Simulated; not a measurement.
# B4Pd7Ru, a composed functional: a self-consistent calculation at fixed positions

Program: an electronic-structure code (development build), plane waves with its own PAW datasets. The cell is a crystal's, with a point defect. It was generated, and needn't be a real material.

## Input

Lengths are in Å, energies in eV and positions fractional. Keys for the starting density, mixing and convergence are left out.

```yaml
crystal:
  lattice:
    - [6.844045, 0.128795, 0.082161]
    - [0.0891, 4.784012, 0.141399]
    - [0.043201, 0.107472, 3.67275]
  atoms:
    - { symbol: B, position: [0.608273, 0.689883, 0.2822] }
    - { symbol: B, position: [0.380103, 0.267537, 0.752435] }
    - { symbol: B, position: [0.112661, 0.794982, 0.756077] }
    - { symbol: B, position: [0.892049, 0.182196, 0.240803] }
    - { symbol: Pd, position: [0.232434, 0.016689, 0.252738] }
    - { symbol: Pd, position: [0.782075, 0.95747, 0.763853] }
    - { symbol: Pd, position: [0.723249, 0.447658, 0.757404] }
    - { symbol: Pd, position: [0.268459, 0.519544, 0.244994] }
    - { symbol: Pd, position: [0.560358, 0.181254, 0.273056] }
    - { symbol: Pd, position: [0.436313, 0.82345, 0.783207] }
    - { symbol: Pd, position: [0.061186, 0.315298, 0.750554] }
    - { symbol: Ru, position: [0.927987, 0.672268, 0.244466] }
kpoints:
  mp_grid: { grid: [3, 4, 5], shift: [0.0, 0.0, 0.0] }
magnetization:
  spin_polarized: false
scf:
  occupations: { method: fermi_dirac }
  lower_state_search: "off"
hamiltonian:
  pseudopotentials: { kind: paw }
  xc: { exchange: r2scan, correlation: pbe }
basis:
  ecutwfc: 500
```

## Result

- Free energy: -55406.6870 eV per cell, -4617.2239 eV per atom (its zero depends on the PAW datasets)
- Energy extrapolated to zero smearing: -55406.6071 eV per cell
- Valence electrons: 154
- k-points at the start of the run: 31
- Spin: not polarised

Electrons near each atom are the smooth valence density's integral over a sphere (radii in Å: B 1.15, Pd 1.40, Ru 1.40). The spheres may overlap, only waves up to 11 Å⁻¹ are summed, and the values aren't ionic charges.

| Atom | Electrons |
|---|---|
| B 1 | 2.91 |
| B 2 | 2.98 |
| B 3 | 2.91 |
| B 4 | 2.90 |
| Pd 5 | 18.28 |
| Pd 6 | 18.24 |
| Pd 7 | 18.24 |
| Pd 8 | 18.22 |
| Pd 9 | 18.14 |
| Pd 10 | 18.19 |
| Pd 11 | 18.17 |
| Ru 12 | 15.90 |

Long-wave Fourier components of the smooth valence density, as its integral over the cell times exp(-iG·r), in electrons:

| h k l | d, Å | Re | Im |
|---|---|---|---|
| 1 0 0 | 6.839 | -1.66 | -0.73 |
| 0 1 0 | 4.775 | 1.64 | -3.11 |
| 1 1 0 | 3.984 | -10.5 | -1.56 |
| 1 -1 0 | 3.850 | -12.5 | 0.29 |
| 0 0 1 | 3.667 | 3.08 | 1.81 |
| 2 0 0 | 3.420 | -13.7 | 0.94 |
| 1 0 1 | 3.262 | -26.6 | 2.58 |
| 1 0 -1 | 3.203 | 26.4 | -3.10 |
| 0 1 1 | 2.994 | -0.25 | 4.29 |
| 0 1 -1 | 2.830 | 0.75 | 3.25 |
| 2 1 0 | 2.829 | -24.9 | 1.12 |
| 1 1 1 | 2.785 | 29.8 | -1.61 |
| 2 -1 0 | 2.734 | 26.4 | 5.24 |
| 1 -1 -1 | 2.702 | 28.3 | 2.66 |

This state isn't known to be the ground state.
